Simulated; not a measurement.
# C5N4, a composed functional: a self-consistent calculation at fixed positions

Program: an electronic-structure code (development build), plane waves with its own PAW datasets. The system is an isolated atom, molecule or cluster in a periodic box.

## Input

Lengths are in Å, energies in eV and positions fractional. Keys for the starting density, mixing and convergence are left out.

```yaml
crystal:
  lattice:
    - [10.690672, 0.0, 0.0]
    - [0.0, 11.692005, 0.0]
    - [0.0, 0.0, 11.707763]
  atoms:
    - { symbol: C, position: [0.511084865, 0.513598296, 0.502753417] }
    - { symbol: C, position: [0.440738305, 0.409057769, 0.503654848] }
    - { symbol: "N", position: [0.388838309, 0.319498649, 0.505298232] }
    - { symbol: C, position: [0.422622174, 0.606348187, 0.498479275] }
    - { symbol: "N", position: [0.349424239, 0.680501351, 0.500599943] }
    - { symbol: C, position: [0.583660453, 0.521164087, 0.399540034] }
    - { symbol: "N", position: [0.650575761, 0.52298059, 0.319068635] }
    - { symbol: C, position: [0.587356961, 0.525730943, 0.598163467] }
    - { symbol: "N", position: [0.645512318, 0.529976619, 0.680931365] }
kpoints:
  mp_grid: { grid: [1, 1, 1], shift: [0.0, 0.0, 0.0] }
magnetization:
  spin_polarized: false
scf:
  occupations: { method: fermi_dirac, width: 0.0352 }
  lower_state_search: "off"
hamiltonian:
  pseudopotentials: { kind: paw }
  xc:
    exchange: { pbe: { weight: 1.0, kappa: 0.826, mu: 0.1334 } }
    correlation: { pbe: { weight: 1.0, beta: 0.0429 } }
basis:
  ecutwfc: 420
```

## Result

- Free energy: -2747.2622 eV per cell, -305.2514 eV per atom (its zero depends on the PAW datasets)
- Energy extrapolated to zero smearing: -2747.2622 eV per cell
- Valence electrons: 40
- k-points at the start of the run: 1
- Spin: not polarised

Electrons near each atom are the smooth valence density's integral over a sphere (radii in Å: C 1.06, N 1.02). The spheres may overlap, only waves up to 11 Å⁻¹ are summed, and the values aren't ionic charges.

| Atom | Electrons |
|---|---|
| C 1 | 5.14 |
| C 2 | 4.85 |
| N 3 | 5.11 |
| C 4 | 4.92 |
| N 5 | 5.16 |
| C 6 | 4.86 |
| N 7 | 5.12 |
| C 8 | 5.06 |
| N 9 | 5.21 |

Long-wave Fourier components of the smooth valence density, as its integral over the cell times exp(-iG·r), in electrons:

| h k l | d, Å | Re | Im |
|---|---|---|---|
| 0 0 1 | 11.708 | -31.3 | 0.25 |
| 0 1 0 | 11.692 | -31.2 | 3.37 |
| 1 0 0 | 10.691 | -29.3 | 1.70 |
| 0 1 1 | 8.273 | 23.1 | -2.21 |
| 0 1 -1 | 8.273 | 23.2 | -2.02 |
| 1 0 1 | 7.895 | 24.0 | 3.32 |
| 1 0 -1 | 7.895 | 23.6 | 3.89 |
| 1 1 0 | 7.890 | 22.4 | -7.68 |
| 1 -1 0 | 7.890 | 23.9 | -4.68 |
| 1 1 1 | 6.543 | -18.2 | 1.62 |
| 1 1 -1 | 6.543 | -18.0 | 1.81 |
| 1 -1 1 | 6.543 | -18.1 | 0.67 |
| 1 -1 -1 | 6.543 | -17.8 | -0.23 |
| 0 0 2 | 5.854 | 15.2 | -0.51 |

This state isn't known to be the ground state.
